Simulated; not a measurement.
# O2H2Br6, r2SCAN: a self-consistent calculation at fixed positions

Program: an electronic-structure code (development build), plane waves with its own PAW datasets. The cell is a known structure type with other elements put in, at an estimated volume, with no exact symmetry. It was generated, and needn't be a real material.

## Input

Lengths are in Å, energies in eV and positions fractional. Keys for the starting density, mixing and convergence are left out.

```yaml
crystal:
  lattice:
    - [0.0100251, 3.66318294, -0.05871803]
    - [7.60446169, -1.80969271, 0.34223939]
    - [3.0560289, 0.13937949, -8.18938042]
  atoms:
    - { symbol: O, position: [0.71192, 0.463359, 0.577533] }
    - { symbol: O, position: [0.306258, 0.54559, 0.419774] }
    - { symbol: H, position: [0.196555, 0.398407, 0.678906] }
    - { symbol: H, position: [0.789447, 0.602256, 0.310195] }
    - { symbol: Br, position: [0.331884, 0.66224, 0.74294] }
    - { symbol: Br, position: [0.654579, 0.343878, 0.248934] }
    - { symbol: Br, position: [0.589771, 0.235652, 0.931124] }
    - { symbol: Br, position: [0.358495, 0.771912, 0.06181] }
    - { symbol: Br, position: [0.072342, 0.100607, 0.653755] }
    - { symbol: Br, position: [0.961813, 0.907345, 0.353908] }
kpoints:
  mp_grid: { grid: [5, 3, 2], shift: [0.0, 0.5, 0.5] }
magnetization:
  spin_polarized: false
scf:
  occupations: { method: fermi_dirac }
  lower_state_search: "off"
hamiltonian:
  pseudopotentials: { kind: paw }
  xc: r2scan
basis:
  ecutwfc: 500
```

## Result

- Free energy: -17909.6366 eV per cell, -1790.9637 eV per atom (its zero depends on the PAW datasets)
- Energy extrapolated to zero smearing: -17909.3966 eV per cell
- Valence electrons: 56
- k-points at the start of the run: 15
- Spin: not polarised

Electrons near each atom are the smooth valence density's integral over a sphere (radii in Å: O 0.95, H 0.66, Br 1.40). The spheres may overlap, only waves up to 11 Å⁻¹ are summed, and the values aren't ionic charges.

| Atom | Electrons |
|---|---|
| O 1 | 5.15 |
| O 2 | 5.16 |
| H 3 | 0.34 |
| H 4 | 0.35 |
| Br 5 | 5.73 |
| Br 6 | 5.74 |
| Br 7 | 5.73 |
| Br 8 | 5.74 |
| Br 9 | 5.75 |
| Br 10 | 5.75 |

Long-wave Fourier components of the smooth valence density, as its integral over the cell times exp(-iG·r), in electrons:

| h k l | d, Å | Re | Im |
|---|---|---|---|
| 0 0 1 | 8.305 | -7.02 | 0.31 |
| 0 1 0 | 7.239 | -7.61 | 0.16 |
| 0 1 1 | 6.559 | 8.28 | -0.23 |
| 0 1 -1 | 4.771 | 3.60 | -0.49 |
| 0 1 2 | 4.211 | -2.30 | 0.92 |
| 0 0 2 | 4.152 | -0.64 | -0.01 |
| 0 2 1 | 3.775 | -5.52 | 0.16 |
| 0 2 0 | 3.619 | 0.91 | -0.13 |
| 1 -1 0 | 3.554 | -0.54 | -1.73 |
| 1 0 0 | 3.546 | -4.71 | -1.58 |
| 1 0 1 | 3.395 | -3.43 | -0.38 |
| 1 -1 -1 | 3.323 | -6.44 | -0.45 |
| 0 2 2 | 3.280 | 1.19 | 0.41 |
| 1 -1 1 | 3.215 | -9.72 | -0.67 |

This state isn't known to be the ground state.
